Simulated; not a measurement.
# P2Rh4, HSE06: a self-consistent calculation at fixed positions

Program: an electronic-structure code (development build), plane waves with its own PAW datasets. The cell is strained, with displaced atoms. It was generated, and needn't be a real material.

## Input

Lengths are in Å, energies in eV and positions fractional. Keys for the starting density, mixing and convergence are left out.

```yaml
crystal:
  lattice:
    - [-2.794365, 5.54337, 2.78405]
    - [2.780997, -0.003158, 2.776999]
    - [2.778946, 2.76453, -0.001108]
  atoms:
    - { symbol: P, position: [0.005196, 0.01153, 0.98951] }
    - { symbol: P, position: [0.500181, 0.502954, 0.996159] }
    - { symbol: Rh, position: [0.1258, 0.378023, 0.255405] }
    - { symbol: Rh, position: [0.624279, 0.882205, 0.225173] }
    - { symbol: Rh, position: [0.360365, 0.113041, 0.773968] }
    - { symbol: Rh, position: [0.884258, 0.616719, 0.745916] }
kpoints:
  mp_grid: { grid: [2, 3, 4], shift: [0, 0, 0] }
magnetization:
  spin_polarized: false
scf:
  occupations: { method: fermi_dirac }
hamiltonian:
  pseudopotentials: { kind: paw }
  xc: hse06
basis:
  ecutwfc: 420
```

## Result

The hybrid ran on the mesh above. Its free energy and density were then corrected to a 3×5×6 mesh, by adding the change that a PBE run showed between the two meshes.

- Free energy: -27136.6995 eV per cell, -4522.7832 eV per atom (its zero depends on the PAW datasets)
- Valence electrons: 78
- k-points at the start of the run: 14
- Spin: not polarised

Electrons near each atom are the smooth valence density's integral over a sphere (radii in Å: P 1.39, Rh 1.40). The spheres may overlap, only waves up to 11 Å⁻¹ are summed, and the values aren't ionic charges.

| Atom | Electrons |
|---|---|
| P 1 | 5.45 |
| P 2 | 5.24 |
| Rh 3 | 16.66 |
| Rh 4 | 16.54 |
| Rh 5 | 16.63 |
| Rh 6 | 16.59 |

Long-wave Fourier components of the smooth valence density, as the integral over the cell of the density times exp(-iG·r), in electrons:

| h k l | d, Å | Re | Im |
|---|---|---|---|
| 1 0 0 | 6.426 | 1.55 | -1.82 |
| 0 1 1 | 3.351 | 2.60 | 0.10 |
| 0 1 0 | 3.350 | 0.39 | -0.14 |
| 1 0 1 | 3.339 | -1.97 | 1.37 |
| 2 0 0 | 3.213 | 3.11 | -0.40 |
| 1 -1 0 | 3.207 | 2.09 | 0.17 |
| 0 0 1 | 3.204 | 6.66 | 0.19 |
| 1 1 1 | 3.203 | 3.62 | -0.16 |
| 1 -1 -1 | 2.783 | -36.9 | 0.22 |
| 1 1 0 | 2.779 | -37.0 | -1.17 |
| 2 0 1 | 2.769 | -36.8 | -0.60 |
| 1 0 -1 | 2.552 | -3.05 | -1.14 |
| 2 -1 0 | 2.550 | -1.54 | -2.06 |
| 2 1 1 | 2.545 | 0.32 | -2.24 |

This state isn't known to be the ground state.
